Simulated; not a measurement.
# ReO6Sr2Zn, PBE: a self-consistent calculation at fixed positions

Program: an electronic-structure code (development build), plane waves with its own PAW datasets. The cell is disordered. It was generated, and needn't be a real material.

## Input

Lengths are in Å, energies in eV and positions fractional. Keys for the starting density, mixing and convergence are left out.

```yaml
crystal:
  lattice:
    - [5.230942, 1.284061, -0.170636]
    - [0.55301, 5.452474, 0.09326]
    - [0.7883, -1.219162, 4.7188]
  atoms:
    - { symbol: Re, position: [0.826879, 0.061573, 0.340148] }
    - { symbol: O, position: [0.905493, 0.887476, 0.875408] }
    - { symbol: O, position: [0.725162, 0.305325, 0.032243] }
    - { symbol: O, position: [0.524258, 0.439115, 0.814136] }
    - { symbol: O, position: [0.790057, 0.713383, 0.468424] }
    - { symbol: O, position: [0.217859, 0.579552, 0.018417] }
    - { symbol: O, position: [0.968025, 0.132584, 0.755522] }
    - { symbol: Sr, position: [0.426152, 0.929656, 0.874872] }
    - { symbol: Sr, position: [0.203328, 0.356556, 0.496132] }
    - { symbol: Zn, position: [0.476411, 0.655611, 0.300496] }
kpoints:
  mp_grid: { grid: [4, 4, 4], shift: [0.5, 0.0, 0.0] }
magnetization:
  spin_polarized: false
scf:
  occupations: { method: fermi_dirac }
  lower_state_search: "off"
hamiltonian:
  pseudopotentials: { kind: paw }
  xc: pbe
basis:
  ecutwfc: 420
```

## Result

- Free energy: -24665.4885 eV per cell, -2466.5489 eV per atom (its zero depends on the PAW datasets)
- Energy extrapolated to zero smearing: -24665.3828 eV per cell
- Valence electrons: 83
- k-points at the start of the run: 32
- Spin: not polarised

Electrons near each atom are the smooth valence density's integral over a sphere (radii in Å: Re 1.40, O 0.95, Sr 1.40, Zn 1.40). The spheres may overlap, only waves up to 11 Å⁻¹ are summed, and the values aren't ionic charges.

| Atom | Electrons |
|---|---|
| Re 1 | 13.32 |
| O 2 | 5.49 |
| O 3 | 5.57 |
| O 4 | 5.51 |
| O 5 | 5.58 |
| O 6 | 5.47 |
| O 7 | 5.54 |
| Sr 8 | 8.18 |
| Sr 9 | 8.20 |
| Zn 10 | 11.54 |

Long-wave Fourier components of the smooth valence density, as its integral over the cell times exp(-iG·r), in electrons:

| h k l | d, Å | Re | Im |
|---|---|---|---|
| 1 0 0 | 5.022 | -2.99 | 8.99 |
| 0 1 0 | 5.001 | 2.07 | 2.01 |
| 0 0 1 | 4.770 | -0.28 | -3.49 |
| 1 1 0 | 4.421 | 16.8 | 4.28 |
| 0 1 -1 | 3.986 | -5.23 | -3.05 |
| 1 0 1 | 3.749 | 0.96 | 0.98 |
| 1 1 -1 | 3.398 | 9.60 | 6.31 |
| 1 0 -1 | 3.227 | -8.61 | -7.20 |
| 1 1 1 | 3.106 | 10.1 | -3.41 |
| 0 1 1 | 3.087 | 5.30 | 3.40 |
| 1 -1 0 | 3.042 | 10.0 | 19.7 |
| 1 -1 1 | 2.903 | -0.88 | -6.35 |
| 2 1 0 | 2.657 | -5.16 | 20.7 |
| 1 2 0 | 2.648 | 2.55 | -4.88 |

This state isn't known to be the ground state.
